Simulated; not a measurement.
# Se8Cu4Ce4, PBE: a self-consistent calculation at fixed positions

Program: an electronic-structure code (development build), plane waves with its own PAW datasets. The cell is a crystal's, with a point defect. It was generated, and needn't be a real material.

## Input

Lengths are in Å, energies in eV and positions fractional. Keys for the starting density, mixing and convergence are left out.

```yaml
crystal:
  lattice:
    - [6.981794, 0.008185, -0.001567]
    - [0.009115, 7.791956, -0.002163]
    - [-0.953299, -0.003157, 7.346592]
  atoms:
    - { symbol: Se, position: [0.598104, 0.278011, 0.029761] }
    - { symbol: Se, position: [0.444962, 0.777782, 0.507673] }
    - { symbol: Cu, position: [0.436729, 0.769833, 0.01002] }
    - { symbol: Se, position: [0.599506, 0.229307, 0.497512] }
    - { symbol: Se, position: [0.066895, 0.362586, 0.247224] }
    - { symbol: Se, position: [0.860788, 0.900545, 0.203195] }
    - { symbol: Se, position: [0.890357, 0.639469, 0.711097] }
    - { symbol: Se, position: [0.081651, 0.12883, 0.797736] }
    - { symbol: Cu, position: [0.059696, 0.696784, 0.051739] }
    - { symbol: Cu, position: [0.890082, 0.171368, 0.42473] }
    - { symbol: Cu, position: [0.928418, 0.320965, 0.986458] }
    - { symbol: Se, position: [0.092717, 0.872017, 0.556978] }
    - { symbol: Ce, position: [0.312749, 0.07825, 0.215137] }
    - { symbol: Ce, position: [0.662514, 0.57859, 0.302284] }
    - { symbol: Ce, position: [0.715731, 0.926544, 0.775514] }
    - { symbol: Ce, position: [0.29909, 0.418783, 0.698651] }
kpoints:
  mp_grid: { grid: [3, 3, 3], shift: [0.0, 0.5, 0.5] }
magnetization:
  spin_polarized: false
scf:
  occupations: { method: fermi_dirac }
  lower_state_search: "off"
hamiltonian:
  pseudopotentials: { kind: paw }
  xc: pbe
basis:
  ecutwfc: 420
```

## Result

- Free energy: -96566.8676 eV per cell, -6035.4292 eV per atom (its zero depends on the PAW datasets)
- Energy extrapolated to zero smearing: -96566.3415 eV per cell
- Valence electrons: 252
- k-points at the start of the run: 14
- Spin: not polarised

Electrons near each atom are the smooth valence density's integral over a sphere (radii in Å: Se 1.40, Cu 1.40, Ce 1.40). The spheres may overlap, only waves up to 11 Å⁻¹ are summed, and the values aren't ionic charges.

| Atom | Electrons |
|---|---|
| Se 1 | 15.06 |
| Se 2 | 15.14 |
| Cu 3 | 18.25 |
| Se 4 | 15.21 |
| Se 5 | 15.36 |
| Se 6 | 14.99 |
| Se 7 | 15.08 |
| Se 8 | 15.09 |
| Cu 9 | 18.23 |
| Cu 10 | 18.58 |
| Cu 11 | 18.90 |
| Se 12 | 14.92 |
| Ce 13 | 9.24 |
| Ce 14 | 9.30 |
| Ce 15 | 9.38 |
| Ce 16 | 9.21 |

Long-wave Fourier components of the smooth valence density, as the integral over the cell of the density times exp(-iG·r), in electrons:

| h k l | d, Å | Re | Im |
|---|---|---|---|
| 0 1 0 | 7.792 | 12.9 | -3.60 |
| 0 0 1 | 7.346 | 10.8 | -11.0 |
| 1 0 0 | 6.923 | 37.8 | 16.9 |
| 1 0 -1 | 5.398 | 2.85 | -5.53 |
| 0 1 -1 | 5.347 | -8.23 | 3.81 |
| 0 1 1 | 5.344 | -27.7 | 4.38 |
| 1 1 0 | 5.181 | 19.0 | -13.7 |
| 1 -1 0 | 5.170 | -17.5 | 13.4 |
| 1 0 1 | 4.743 | 17.4 | -4.11 |
| 1 1 -1 | 4.442 | -14.5 | -0.06 |
| 1 -1 -1 | 4.433 | -24.2 | -8.31 |
| 1 1 1 | 4.053 | -18.2 | -7.92 |
| 1 -1 1 | 4.049 | -7.73 | 10.9 |
| 0 2 0 | 3.896 | -70.1 | 10.4 |

This state isn't known to be the ground state. Spin polarisation was switched off, and a magnetic state may lie much lower.
